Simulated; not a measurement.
# B16P15Si, PBE: a self-consistent calculation at fixed positions

Program: an electronic-structure code (development build), plane waves with its own PAW datasets. The cell is a crystal's, with a point defect. It was generated, and needn't be a real material.

## Input

Lengths are in Å, energies in eV and positions fractional. Keys for the starting density, mixing and convergence are left out.

```yaml
crystal:
  lattice:
    - [-4.58869139, 4.58869139, 4.58869139]
    - [4.58869139, -4.58869139, 4.58869139]
    - [4.58869139, 4.58869139, -4.58869139]
  atoms:
    - { symbol: B, position: [0.0, 0.0, 0.01263208] }
    - { symbol: B, position: [0.0, 0.26263208, 0.75] }
    - { symbol: B, position: [0.0, 0.5, 0.5] }
    - { symbol: B, position: [0.0, 0.75, 0.25] }
    - { symbol: B, position: [0.26263208, 0.0, 0.75] }
    - { symbol: B, position: [0.25, 0.25, 0.5] }
    - { symbol: B, position: [0.25, 0.5, 0.25] }
    - { symbol: B, position: [0.25, 0.75, 0.0] }
    - { symbol: B, position: [0.5, 0.0, 0.5] }
    - { symbol: B, position: [0.5, 0.25, 0.25] }
    - { symbol: B, position: [0.5, 0.5, 0.0] }
    - { symbol: B, position: [0.5, 0.75, 0.75] }
    - { symbol: B, position: [0.75, 0.0, 0.25] }
    - { symbol: B, position: [0.75, 0.25, 0.0] }
    - { symbol: B, position: [0.75, 0.5, 0.75] }
    - { symbol: B, position: [0.73736792, 0.73736792, 0.48736792] }
    - { symbol: P, position: [0.25, 0.25, 0.25] }
    - { symbol: P, position: [0.25, 0.5, 0.0] }
    - { symbol: P, position: [0.25, 0.75, 0.75] }
    - { symbol: P, position: [0.25, 0.0, 0.5] }
    - { symbol: P, position: [0.5, 0.25, 0.0] }
    - { symbol: P, position: [0.5, 0.5, 0.75] }
    - { symbol: P, position: [0.5, 0.75, 0.5] }
    - { symbol: P, position: [0.5, 0.0, 0.25] }
    - { symbol: P, position: [0.75, 0.25, 0.75] }
    - { symbol: P, position: [0.75, 0.5, 0.5] }
    - { symbol: P, position: [0.75, 0.75, 0.25] }
    - { symbol: P, position: [0.75, 0.0, 0.0] }
    - { symbol: P, position: [0.0, 0.25, 0.5] }
    - { symbol: P, position: [0.0, 0.5, 0.25] }
    - { symbol: P, position: [0.0, 0.75, 0.0] }
    - { symbol: Si, position: [0.0, 0.0, 0.75], spin: 1.0 }
kpoints:
  mp_grid: { grid: [3, 3, 3], shift: [0.5, 0.5, 0.5] }
magnetization:
  spin_polarized: true
scf:
  occupations: { method: fermi_dirac }
hamiltonian:
  pseudopotentials: { kind: paw }
  xc: pbe
basis:
  ecutwfc: 420
```

## Result

- Free energy: -14477.2905 eV per cell, -452.4153 eV per atom (its zero depends on the PAW datasets)
- Energy extrapolated to zero smearing: -14477.1935 eV per cell
- Valence electrons: 127
- k-points at the start of the run: 4
- Spin: collinear, with every site's spin moment under 0.01 μB

Electrons near each atom are the smooth valence density's integral over a sphere (radii in Å: B 1.15, P 1.39, Si 1.40). The spheres may overlap, only waves up to 11 Å⁻¹ are summed, and the values aren't ionic charges.

| Atom | Electrons |
|---|---|
| B 1 | 3.24 |
| B 2 | 3.24 |
| B 3 | 3.21 |
| B 4 | 3.21 |
| B 5 | 3.24 |
| B 6 | 3.21 |
| B 7 | 3.21 |
| B 8 | 3.21 |
| B 9 | 3.21 |
| B 10 | 3.21 |
| B 11 | 3.21 |
| B 12 | 3.21 |
| B 13 | 3.21 |
| B 14 | 3.21 |
| B 15 | 3.21 |
| B 16 | 3.24 |
| P 17 | 5.13 |
| P 18 | 5.13 |
| P 19 | 5.13 |
| P 20 | 5.13 |
| P 21 | 5.13 |
| P 22 | 5.12 |
| P 23 | 5.13 |
| P 24 | 5.12 |
| P 25 | 5.13 |
| P 26 | 5.13 |
| P 27 | 5.13 |
| P 28 | 5.13 |
| P 29 | 5.13 |
| P 30 | 5.12 |
| P 31 | 5.13 |
| Si 32 | 3.72 |

Long-wave Fourier components of the smooth valence density, as its integral over the cell times exp(-iG·r), in electrons:

| h k l | d, Å | Re | Im |
|---|---|---|---|
| 0 0 1 | 6.489 | 0.00 | -1.28 |
| 0 1 0 | 6.489 | -1.28 | 0.00 |
| 0 1 -1 | 6.489 | 0.00 | 1.28 |
| 1 0 0 | 6.489 | -1.28 | 0.00 |
| 1 0 -1 | 6.489 | 0.00 | 1.28 |
| 1 -1 0 | 6.489 | -1.28 | 0.00 |
| 1 1 -1 | 4.589 | 0.00 | 1.50 |
| 1 -1 1 | 4.589 | 0.00 | -1.50 |
| 1 -1 -1 | 4.589 | 0.00 | 1.50 |
| 0 1 1 | 3.747 | 0.34 | -1.03 |
| 0 1 -2 | 3.747 | 1.03 | 0.34 |
| 0 2 -1 | 3.747 | 0.34 | 1.03 |
| 1 0 1 | 3.747 | 0.34 | -1.03 |
| 1 0 -2 | 3.747 | 1.03 | 0.34 |

This state isn't known to be the ground state.
